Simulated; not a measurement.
# PdK2Cl6, r2SCAN: a self-consistent calculation at fixed positions

Program: an electronic-structure code (development build), plane waves with its own PAW datasets. The cell matches entry 1010888 of the Crystallography Open Database, at 0.981 times its volume per atom.

## Input

Lengths are in Å, energies in eV and positions fractional. Keys for the starting density, mixing and convergence are left out.

```yaml
crystal:
  lattice:
    - [0.0, 4.839314, 4.839314]
    - [4.839314, 0.0, 4.839314]
    - [4.839314, 4.839314, 0.0]
  atoms:
    - { symbol: Pd, position: [0.0, 0.0, 0.0] }
    - { symbol: K, position: [0.25, 0.25, 0.25] }
    - { symbol: K, position: [0.75, 0.75, 0.75] }
    - { symbol: Cl, position: [0.77, 0.23, 0.23] }
    - { symbol: Cl, position: [0.23, 0.77, 0.23] }
    - { symbol: Cl, position: [0.23, 0.77, 0.77] }
    - { symbol: Cl, position: [0.77, 0.23, 0.77] }
    - { symbol: Cl, position: [0.23, 0.23, 0.77] }
    - { symbol: Cl, position: [0.77, 0.77, 0.23] }
kpoints:
  mp_grid: { grid: [3, 3, 3], shift: [0.0, 0.0, 0.0] }
magnetization:
  spin_polarized: false
scf:
  occupations: { method: fermi_dirac }
  lower_state_search: "off"
hamiltonian:
  pseudopotentials: { kind: paw }
  xc: r2scan
basis:
  ecutwfc: 500
```

## Result

- Free energy: -16583.9309 eV per cell, -1842.6590 eV per atom (its zero depends on the PAW datasets)
- Energy extrapolated to zero smearing: -16583.9308 eV per cell
- Valence electrons: 78
- k-points at the start of the run: 4
- Spin: not polarised

Electrons near each atom are the smooth valence density's integral over a sphere (radii in Å: Pd 1.40, K 1.40, Cl 1.28). The spheres may overlap, only waves up to 11 Å⁻¹ are summed, and the values aren't ionic charges.

| Atom | Electrons |
|---|---|
| Pd 1 | 17.98 |
| K 2 | 7.80 |
| K 3 | 7.80 |
| Cl 4 | 6.29 |
| Cl 5 | 6.29 |
| Cl 6 | 6.29 |
| Cl 7 | 6.29 |
| Cl 8 | 6.29 |
| Cl 9 | 6.29 |

Long-wave Fourier components of the smooth valence density, as its integral over the cell times exp(-iG·r), in electrons:

| h k l | d, Å | Re | Im |
|---|---|---|---|
| 0 0 1 | 5.588 | 19.8 | 0.00 |
| 0 1 0 | 5.588 | 19.8 | 0.00 |
| 1 0 0 | 5.588 | 19.8 | 0.00 |
| 1 1 1 | 5.588 | 19.8 | 0.00 |
| 0 1 1 | 4.839 | 12.2 | 0.00 |
| 1 0 1 | 4.839 | 12.2 | 0.00 |
| 1 1 0 | 4.839 | 12.2 | 0.00 |
| 0 1 -1 | 3.422 | 15.8 | 0.00 |
| 1 0 -1 | 3.422 | 15.8 | 0.00 |
| 1 1 2 | 3.422 | 15.8 | 0.00 |
| 1 -1 0 | 3.422 | 15.8 | 0.00 |
| 1 2 1 | 3.422 | 15.8 | 0.00 |
| 2 1 1 | 3.422 | 15.8 | 0.00 |
| 0 1 2 | 2.918 | 10.4 | 0.00 |

This state isn't known to be the ground state.
